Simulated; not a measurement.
# TmRh3, PBE: a self-consistent calculation at fixed positions

Program: an electronic-structure code (development build), plane waves with its own PAW datasets. The cell is a known structure type with other elements put in, then strained and with its atoms displaced. It was generated, and needn't be a real material.

## Input

Lengths are in Å, energies in eV and positions fractional. Keys for the starting density, mixing and convergence are left out.

```yaml
crystal:
  lattice:
    - [4.077489, -0.007276, -0.013528]
    - [-0.007276, 4.102587, 0.015983]
    - [-0.013528, 0.015983, 4.078117]
  atoms:
    - { symbol: Tm, position: [0.019065, 0.952566, 0.984702] }
    - { symbol: Rh, position: [0.050723, 0.543784, 0.480212] }
    - { symbol: Rh, position: [0.481418, 0.985117, 0.545839] }
    - { symbol: Rh, position: [0.485204, 0.536848, 0.945257] }
kpoints:
  mp_grid: { grid: [5, 5, 5], shift: [0.5, 0.5, 0.0] }
magnetization:
  spin_polarized: false
scf:
  occupations: { method: fermi_dirac, width: 0.0999 }
  lower_state_search: "off"
hamiltonian:
  pseudopotentials: { kind: paw }
  xc: pbe
basis:
  ecutwfc: 420
```

## Result

- Free energy: -32119.9642 eV per cell, -8029.9910 eV per atom (its zero depends on the PAW datasets)
- Energy extrapolated to zero smearing: -32119.7192 eV per cell
- Valence electrons: 74
- k-points at the start of the run: 63
- Spin: not polarised

Electrons near each atom are the smooth valence density's integral over a sphere (radii in Å: Tm 1.40, Rh 1.40). The spheres may overlap, only waves up to 11 Å⁻¹ are summed, and the values aren't ionic charges.

| Atom | Electrons |
|---|---|
| Tm 1 | 21.28 |
| Rh 2 | 16.33 |
| Rh 3 | 16.34 |
| Rh 4 | 16.36 |

Long-wave Fourier components of the smooth valence density, as its integral over the cell times exp(-iG·r), in electrons:

| h k l | d, Å | Re | Im |
|---|---|---|---|
| 0 1 0 | 4.103 | 5.18 | 13.2 |
| 0 0 1 | 4.078 | 4.99 | 8.29 |
| 1 0 0 | 4.077 | 4.57 | -9.06 |
| 0 1 1 | 2.904 | 4.00 | 5.24 |
| 1 -1 0 | 2.897 | 3.17 | -2.75 |
| 1 0 -1 | 2.893 | 5.15 | 7.81 |
| 1 1 0 | 2.887 | 6.70 | 4.94 |
| 0 1 -1 | 2.881 | 6.32 | 0.83 |
| 1 0 1 | 2.874 | 6.04 | -4.50 |
| 1 -1 -1 | 2.373 | 36.4 | -5.54 |
| 1 1 1 | 2.357 | 36.8 | 0.86 |
| 1 1 -1 | 2.355 | 34.2 | -4.27 |
| 1 -1 1 | 2.350 | 35.4 | -0.53 |
| 0 2 0 | 2.051 | 28.7 | 1.23 |

This state isn't known to be the ground state.
